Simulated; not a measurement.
# CoCl2, PBE with spin-orbit coupling: a self-consistent calculation at fixed positions

Program: an electronic-structure code (development build), plane waves with its own PAW datasets. The cell matches entry 1011293 of the Crystallography Open Database, at 0.996 times its volume per atom.

## Input

Lengths are in Å, energies in eV and positions fractional. Keys for the starting density, mixing and convergence are left out.

```yaml
crystal:
  lattice:
    - [6.15238601, 0.0, 0.0]
    - [5.13453567, 3.38945532, 0.0]
    - [5.13453567, 1.54190179, 3.01844447]
  atoms:
    - { symbol: Co, position: [0.0, 0.0, 0.0], spin: 3, spin_axis: [-0.61721, 0.54975, 0.56287] }
    - { symbol: Cl, position: [0.25, 0.25, 0.25] }
    - { symbol: Cl, position: [0.75, 0.75, 0.75] }
kpoints:
  mp_grid: { grid: [6, 6, 6], shift: [0.5, 0.5, 0.5] }
magnetization:
  noncollinear: true
  spin_orbit: true
scf:
  occupations: { method: fermi_dirac }
hamiltonian:
  pseudopotentials: { kind: paw_fr }
  xc: pbe
basis:
  ecutwfc: 420
```

## Result

- Free energy: -7287.0042 eV per cell, -2429.0014 eV per atom (its zero depends on the PAW datasets)
- Energy extrapolated to zero smearing: -7286.9737 eV per cell
- Valence electrons: 31
- k-points at the start of the run: 108
- Spin: spinor wavefunctions
- Total spin moment of the cell: about (-2.9, -0.7, -0.4) μB

Electrons near each atom are the smooth valence density's integral over a sphere (radii in Å: Co 1.39, Cl 1.28). The spheres may overlap, only waves up to 11 Å⁻¹ are summed, and the values aren't ionic charges. The spin moments are the program's own, under a smooth weight round each atom that overlaps its neighbours', so an atom can show some of a neighbour's spin and they needn't add up to the total.

| Atom | Electrons | Spin moment (x, y, z), μB |
|---|---|---|
| Co 1 | 16.05 | -2.35, -0.59, -0.29 |
| Cl 2 | 6.21 | -0.18, -0.04, -0.02 |
| Cl 3 | 6.21 | -0.18, -0.04, -0.02 |

Long-wave Fourier components of the smooth valence density, as its integral over the cell times exp(-iG·r), in electrons:

| h k l | d, Å | Re | Im |
|---|---|---|---|
| 1 1 1 | 5.803 | 15.3 | 0.00 |
| 0 0 1 | 3.018 | 12.4 | 0.00 |
| 1 0 0 | 3.018 | 12.4 | 0.00 |
| 0 1 0 | 3.018 | 12.4 | 0.00 |
| 2 2 2 | 2.902 | 5.63 | 0.00 |
| 1 1 0 | 2.891 | 5.59 | 0.00 |
| 0 1 1 | 2.891 | 5.59 | 0.00 |
| 1 0 1 | 2.891 | 5.59 | 0.00 |
| 1 1 2 | 2.506 | 16.4 | 0.00 |
| 2 1 1 | 2.506 | 16.4 | 0.00 |
| 1 2 1 | 2.506 | 16.4 | 0.00 |
| 1 2 2 | 2.301 | 10.6 | 0.00 |
| 2 2 1 | 2.301 | 10.6 | 0.00 |
| 2 1 2 | 2.301 | 10.6 | 0.00 |

This state isn't known to be the ground state.
